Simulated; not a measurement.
# NaCl, CAM-B3LYP: a self-consistent calculation at fixed positions

Program: an electronic-structure code (development build), plane waves with its own PAW datasets. The cell is a known structure type with other elements put in, then strained and with its atoms displaced. It was generated, and needn't be a real material.

## Input

Lengths are in Å, energies in eV and positions fractional. Keys for the starting density, mixing and convergence are left out.

```yaml
crystal:
  lattice:
    - [-0.046797, 2.863826, 2.821502]
    - [2.775756, -0.059863, 2.834568]
    - [2.777477, 2.878613, -0.061584]
  atoms:
    - { symbol: Na, position: [0.103936, 0.093815, 0.879994] }
    - { symbol: Cl, position: [0.494092, 0.483354, 0.540902] }
kpoints:
  mp_grid: { grid: [3, 3, 3], shift: [0, 0, 0] }
magnetization:
  spin_polarized: false
scf:
  occupations: { method: fermi_dirac }
hamiltonian:
  pseudopotentials: { kind: paw }
  xc: cam_b3lyp
basis:
  ecutwfc: 420
```

## Result

The hybrid ran on the mesh above. Its free energy and density were then corrected to a 5×5×5 mesh, by adding the change that a BLYP run showed between the two meshes.

- Free energy: -2577.6797 eV per cell, -1288.8398 eV per atom (its zero depends on the PAW datasets)
- Valence electrons: 16
- k-points at the start of the run: 14
- Spin: not polarised

Electrons near each atom are the smooth valence density's integral over a sphere (radii in Å: Na 1.40, Cl 1.28). The spheres may overlap, only waves up to 11 Å⁻¹ are summed, and the values aren't ionic charges.

| Atom | Electrons |
|---|---|
| Na 1 | 8.45 |
| Cl 2 | 6.29 |

Long-wave Fourier components of the smooth valence density, as its integral over the cell times exp(-iG·r), in electrons:

| h k l | d, Å | Re | Im |
|---|---|---|---|
| 0 0 1 | 3.323 | 1.07 | 5.81 |
| 0 1 0 | 3.319 | 1.67 | -4.29 |
| 1 0 0 | 3.302 | 1.41 | -4.37 |
| 1 1 1 | 3.229 | 2.11 | -2.77 |
| 1 0 1 | 2.900 | 9.85 | -0.08 |
| 1 1 0 | 2.858 | 5.37 | -5.68 |
| 0 1 1 | 2.799 | 9.55 | 0.57 |
| 0 1 -1 | 2.063 | 2.65 | -4.77 |
| 1 -1 0 | 2.031 | 6.84 | -0.44 |
| 1 0 -1 | 2.018 | 2.21 | -4.88 |
| 2 1 1 | 2.010 | 3.62 | -4.96 |
| 1 1 2 | 1.998 | 6.43 | 0.90 |
| 1 2 1 | 1.983 | 3.83 | -4.66 |
| 1 -1 1 | 1.758 | 2.95 | 3.31 |

This state isn't known to be the ground state.
